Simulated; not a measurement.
# GeCu2Se4La, r2SCAN: a self-consistent calculation at fixed positions

Program: an electronic-structure code (development build), plane waves with its own PAW datasets. The cell is a known structure type with other elements put in, at an estimated volume. It was generated, and needn't be a real material.

## Input

Lengths are in Å, energies in eV and positions fractional. Keys for the starting density, mixing and convergence are left out.

```yaml
crystal:
  lattice:
    - [0.0, 5.908899, 0.0]
    - [5.908899, 0.0, 0.0]
    - [2.95445, 2.95445, -5.681156]
  atoms:
    - { symbol: Ge, position: [0.5, 0.5, 0.0] }
    - { symbol: Cu, position: [0.25, 0.75, 0.5] }
    - { symbol: Cu, position: [0.75, 0.25, 0.5] }
    - { symbol: Se, position: [0.4042, 0.4042, 0.7326] }
    - { symbol: Se, position: [0.5958, 0.1368, 0.2674] }
    - { symbol: Se, position: [0.8632, 0.8632, 0.7326] }
    - { symbol: Se, position: [0.1368, 0.5958, 0.2674] }
    - { symbol: La, position: [0.0, 0.0, 0.0] }
kpoints:
  mp_grid: { grid: [4, 4, 3], shift: [0.5, 0.5, 0.0] }
magnetization:
  spin_polarized: false
scf:
  occupations: { method: gaussian, width: 0.0766 }
  lower_state_search: "off"
hamiltonian:
  pseudopotentials: { kind: paw }
  xc: r2scan
basis:
  ecutwfc: 500
```

## Result

- Free energy: -45747.4611 eV per cell, -5718.4326 eV per atom (its zero depends on the PAW datasets)
- Energy extrapolated to zero smearing: -45747.4548 eV per cell
- Valence electrons: 127
- k-points at the start of the run: 16
- Spin: not polarised

Electrons near each atom are the smooth valence density's integral over a sphere (radii in Å: Ge 1.40, Cu 1.40, Se 1.40, La 1.40). The spheres may overlap, only waves up to 11 Å⁻¹ are summed, and the values aren't ionic charges.

| Atom | Electrons |
|---|---|
| Ge 1 | 12.97 |
| Cu 2 | 18.46 |
| Cu 3 | 18.46 |
| Se 4 | 15.22 |
| Se 5 | 15.22 |
| Se 6 | 15.22 |
| Se 7 | 15.22 |
| La 8 | 8.35 |

Long-wave Fourier components of the smooth valence density, as its integral over the cell times exp(-iG·r), in electrons:

| h k l | d, Å | Re | Im |
|---|---|---|---|
| 0 0 1 | 5.681 | -21.0 | 0.00 |
| 0 1 0 | 5.242 | -9.29 | 0.00 |
| 0 1 1 | 5.242 | -9.29 | 0.00 |
| 1 0 0 | 5.242 | -9.29 | 0.00 |
| 1 0 1 | 5.242 | -9.29 | 0.00 |
| 1 1 1 | 4.178 | -14.6 | 0.00 |
| 1 -1 0 | 4.178 | -14.6 | 0.00 |
| 1 1 0 | 3.366 | 45.4 | 45.9 |
| 1 1 2 | 3.366 | 45.4 | -45.9 |
| 1 -1 1 | 3.366 | 45.4 | 45.9 |
| 1 -1 -1 | 3.366 | 45.4 | -45.9 |
| 0 1 2 | 3.189 | -0.69 | 0.00 |
| 0 1 -1 | 3.189 | -0.69 | 0.00 |
| 1 0 2 | 3.189 | -0.69 | 0.00 |

This state isn't known to be the ground state.
